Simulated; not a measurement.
# SbCoMn, a composed functional: a self-consistent calculation at fixed positions

Program: an electronic-structure code (development build), plane waves with its own PAW datasets. The cell is a known structure type with other elements put in, at an estimated volume. It was generated, and needn't be a real material.

## Input

Lengths are in Å, energies in eV and positions fractional. Keys for the starting density, mixing and convergence are left out.

```yaml
crystal:
  lattice:
    - [0.0, 3.076677, 3.076677]
    - [3.076677, 0.0, 3.076677]
    - [3.076677, 3.076677, 0.0]
  atoms:
    - { symbol: Sb, position: [0.0, 0.0, 0.0] }
    - { symbol: Co, position: [0.25, 0.25, 0.25], spin: -3.0 }
    - { symbol: Mn, position: [0.5, 0.5, 0.5], spin: 4.5 }
kpoints:
  mp_grid: { grid: [5, 5, 5], shift: [0, 0, 0] }
magnetization:
  spin_polarized: true
scf:
  occupations: { method: cold, width: 0.0371 }
hamiltonian:
  pseudopotentials: { kind: paw }
  xc:
    exchange: pbe
    correlation: pbe
    exx: { coeff: 0.231, omega: 0.123 }
basis:
  ecutwfc: 420
```

## Result

- Free energy: -15511.2756 eV per cell, -5170.4252 eV per atom (its zero depends on the PAW datasets)
- Energy extrapolated to zero smearing: -15511.2756 eV per cell
- Valence electrons: 47
- k-points at the start of the run: 10
- Spin: collinear
- Total spin moment of the cell: about 3.0 μB

Electrons near each atom are the smooth valence density's integral over a sphere (radii in Å: Sb 1.40, Co 1.39, Mn 1.40). The spheres may overlap, only waves up to 11 Å⁻¹ are summed, and the values aren't ionic charges. The spin moments are the program's own, from other spheres that don't overlap.

| Atom | Electrons | Spin moment, μB |
|---|---|---|
| Sb 1 | 13.21 | 0.02 |
| Co 2 | 16.69 | -1.60 |
| Mn 3 | 13.89 | 4.37 |

Long-wave Fourier components of the smooth valence density, as its integral over the cell times exp(-iG·r), in electrons:

| h k l | d, Å | Re | Im |
|---|---|---|---|
| 0 0 1 | 3.553 | -1.13 | -13.6 |
| 0 1 0 | 3.553 | -1.17 | -13.6 |
| 1 0 0 | 3.553 | -1.17 | -13.6 |
| 1 1 1 | 3.553 | -1.17 | 13.6 |
| 0 1 1 | 3.077 | 6.73 | -0.02 |
| 1 0 1 | 3.077 | 6.73 | -0.02 |
| 1 1 0 | 3.077 | 6.73 | 0.02 |
| 1 2 1 | 2.175 | 24.8 | 0.00 |
| 2 1 1 | 2.175 | 24.8 | 0.00 |
| 0 1 -1 | 2.175 | 24.8 | 0.00 |
| 1 0 -1 | 2.175 | 24.8 | 0.00 |
| 1 1 2 | 2.175 | 24.8 | 0.00 |
| 1 -1 0 | 2.175 | 24.8 | 0.00 |
| 0 1 2 | 1.855 | -1.69 | 8.91 |

This state isn't known to be the ground state.
